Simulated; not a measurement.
# Mo2Zn2O8, r2SCAN: a self-consistent calculation at fixed positions

Program: an electronic-structure code (development build), plane waves with its own PAW datasets. The cell is strained, with displaced atoms. It was generated, and needn't be a real material.

## Input

Lengths are in Å, energies in eV and positions fractional. Keys for the starting density, mixing and convergence are left out.

```yaml
crystal:
  lattice:
    - [4.732644, -0.009788, 0.000798]
    - [-0.011955, 5.773675, 0.021193]
    - [-0.025944, 0.018138, 4.933241]
  atoms:
    - { symbol: Mo, position: [0.995572, 0.813132, 0.24225] }
    - { symbol: Mo, position: [0.017836, 0.185332, 0.753237] }
    - { symbol: Zn, position: [0.497855, 0.689566, 0.746208] }
    - { symbol: Zn, position: [0.503164, 0.311518, 0.250521] }
    - { symbol: O, position: [0.265744, 0.642528, 0.406185] }
    - { symbol: O, position: [0.745395, 0.621871, 0.092303] }
    - { symbol: O, position: [0.74246, 0.38215, 0.597385] }
    - { symbol: O, position: [0.247097, 0.378326, 0.893724] }
    - { symbol: O, position: [0.77993, 0.896973, 0.551012] }
    - { symbol: O, position: [0.215072, 0.898633, 0.947308] }
    - { symbol: O, position: [0.202631, 0.116049, 0.434065] }
    - { symbol: O, position: [0.787339, 0.093698, 0.051792] }
kpoints:
  mp_grid: { grid: [4, 3, 4], shift: [0.5, 0.5, 0.0] }
magnetization:
  spin_polarized: false
scf:
  occupations: { method: gaussian, width: 0.1955 }
  lower_state_search: "off"
hamiltonian:
  pseudopotentials: { kind: paw }
  xc: r2scan
basis:
  ecutwfc: 500
```

## Result

- Free energy: -21137.7279 eV per cell, -1761.4773 eV per atom (its zero depends on the PAW datasets)
- Energy extrapolated to zero smearing: -21137.7279 eV per cell
- Valence electrons: 100
- k-points at the start of the run: 24
- Spin: not polarised

Electrons near each atom are the smooth valence density's integral over a sphere (radii in Å: Mo 1.40, Zn 1.40, O 0.95). The spheres may overlap, only waves up to 11 Å⁻¹ are summed, and the values aren't ionic charges.

| Atom | Electrons |
|---|---|
| Mo 1 | 13.87 |
| Mo 2 | 13.91 |
| Zn 3 | 11.40 |
| Zn 4 | 11.25 |
| O 5 | 5.76 |
| O 6 | 5.77 |
| O 7 | 5.70 |
| O 8 | 5.84 |
| O 9 | 5.76 |
| O 10 | 5.82 |
| O 11 | 5.79 |
| O 12 | 5.78 |

Long-wave Fourier components of the smooth valence density, as the integral over the cell of the density times exp(-iG·r), in electrons:

| h k l | d, Å | Re | Im |
|---|---|---|---|
| 0 1 0 | 5.774 | 3.11 | 0.55 |
| 0 0 1 | 4.933 | 0.37 | 0.05 |
| 1 0 0 | 4.733 | 4.82 | -0.55 |
| 0 1 1 | 3.764 | 4.12 | -0.64 |
| 0 1 -1 | 3.737 | -2.68 | 0.92 |
| 1 -1 0 | 3.667 | 18.9 | 0.33 |
| 1 1 0 | 3.653 | 16.7 | -1.17 |
| 1 0 -1 | 3.424 | -0.04 | 0.08 |
| 1 0 1 | 3.406 | 2.56 | -0.07 |
| 1 -1 -1 | 2.955 | 28.0 | -1.10 |
| 1 1 1 | 2.937 | 26.7 | -0.38 |
| 1 1 -1 | 2.935 | -28.1 | 1.63 |
| 1 -1 1 | 2.931 | -27.2 | -0.49 |
| 0 2 0 | 2.887 | -17.5 | 0.09 |

This state isn't known to be the ground state.
